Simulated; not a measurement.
# Ge2Cl6Rb2, a composed functional: a self-consistent calculation at fixed positions

Program: an electronic-structure code (development build), plane waves with its own PAW datasets. The cell is strained, with displaced atoms. It was generated, and needn't be a real material.

## Input

Lengths are in Å, energies in eV and positions fractional. Keys for the starting density, mixing and convergence are left out.

```yaml
crystal:
  lattice:
    - [8.02671, 0.063739, 0.016389]
    - [0.055384, 7.021385, -0.07074]
    - [-1.628238, -0.069744, 5.457083]
  atoms:
    - { symbol: Ge, position: [0.127454, 0.258138, 0.07477] }
    - { symbol: Ge, position: [0.879437, 0.742019, 0.933905] }
    - { symbol: Cl, position: [0.121229, 0.238587, 0.676569] }
    - { symbol: Cl, position: [0.880719, 0.745746, 0.345101] }
    - { symbol: Cl, position: [0.332598, 0.994054, 0.181779] }
    - { symbol: Cl, position: [0.678064, 0.502067, 0.820156] }
    - { symbol: Cl, position: [0.666773, 0.995227, 0.812867] }
    - { symbol: Cl, position: [0.31734, 0.492709, 0.188726] }
    - { symbol: Rb, position: [0.70118, 0.250528, 0.327787] }
    - { symbol: Rb, position: [0.289623, 0.742788, 0.669285] }
kpoints:
  mp_grid: { grid: [3, 3, 4], shift: [0.0, 0.0, 0.0] }
magnetization:
  spin_polarized: false
scf:
  occupations: { method: cold, width: 0.0358 }
  lower_state_search: "off"
hamiltonian:
  pseudopotentials: { kind: paw }
  xc:
    exchange: { pbe: { weight: 1.0, kappa: 1.19, mu: 0.1693 } }
    correlation: pbe
basis:
  ecutwfc: 420
```

## Result

- Free energy: -21460.8452 eV per cell, -2146.0845 eV per atom (its zero depends on the PAW datasets)
- Energy extrapolated to zero smearing: -21460.8452 eV per cell
- Valence electrons: 88
- k-points at the start of the run: 19
- Spin: not polarised

Electrons near each atom are the smooth valence density's integral over a sphere (radii in Å: Ge 1.40, Cl 1.28, Rb 1.40). The spheres may overlap, only waves up to 11 Å⁻¹ are summed, and the values aren't ionic charges.

| Atom | Electrons |
|---|---|
| Ge 1 | 12.87 |
| Ge 2 | 12.71 |
| Cl 3 | 6.25 |
| Cl 4 | 6.22 |
| Cl 5 | 6.21 |
| Cl 6 | 6.24 |
| Cl 7 | 6.21 |
| Cl 8 | 6.27 |
| Rb 9 | 7.45 |
| Rb 10 | 7.44 |

Long-wave Fourier components of the smooth valence density, as its integral over the cell times exp(-iG·r), in electrons:

| h k l | d, Å | Re | Im |
|---|---|---|---|
| 1 0 0 | 7.696 | 11.7 | -0.65 |
| 0 1 0 | 7.020 | -1.28 | 0.22 |
| 0 0 1 | 5.460 | 18.8 | -0.33 |
| 1 1 0 | 5.211 | -13.4 | 0.59 |
| 1 0 -1 | 5.204 | 16.4 | -0.50 |
| 1 -1 0 | 5.162 | 10.4 | -0.70 |
| 0 1 -1 | 4.353 | 10.6 | -0.81 |
| 0 1 1 | 4.267 | -12.4 | 0.04 |
| 1 1 -1 | 4.233 | -20.1 | -1.05 |
| 1 -1 -1 | 4.130 | 16.5 | -0.38 |
| 1 0 1 | 3.955 | 1.42 | -0.20 |
| 2 0 0 | 3.848 | -18.9 | -0.78 |
| 2 0 -1 | 3.674 | -6.89 | -0.52 |
| 0 2 0 | 3.510 | -22.0 | -0.37 |

This state isn't known to be the ground state.
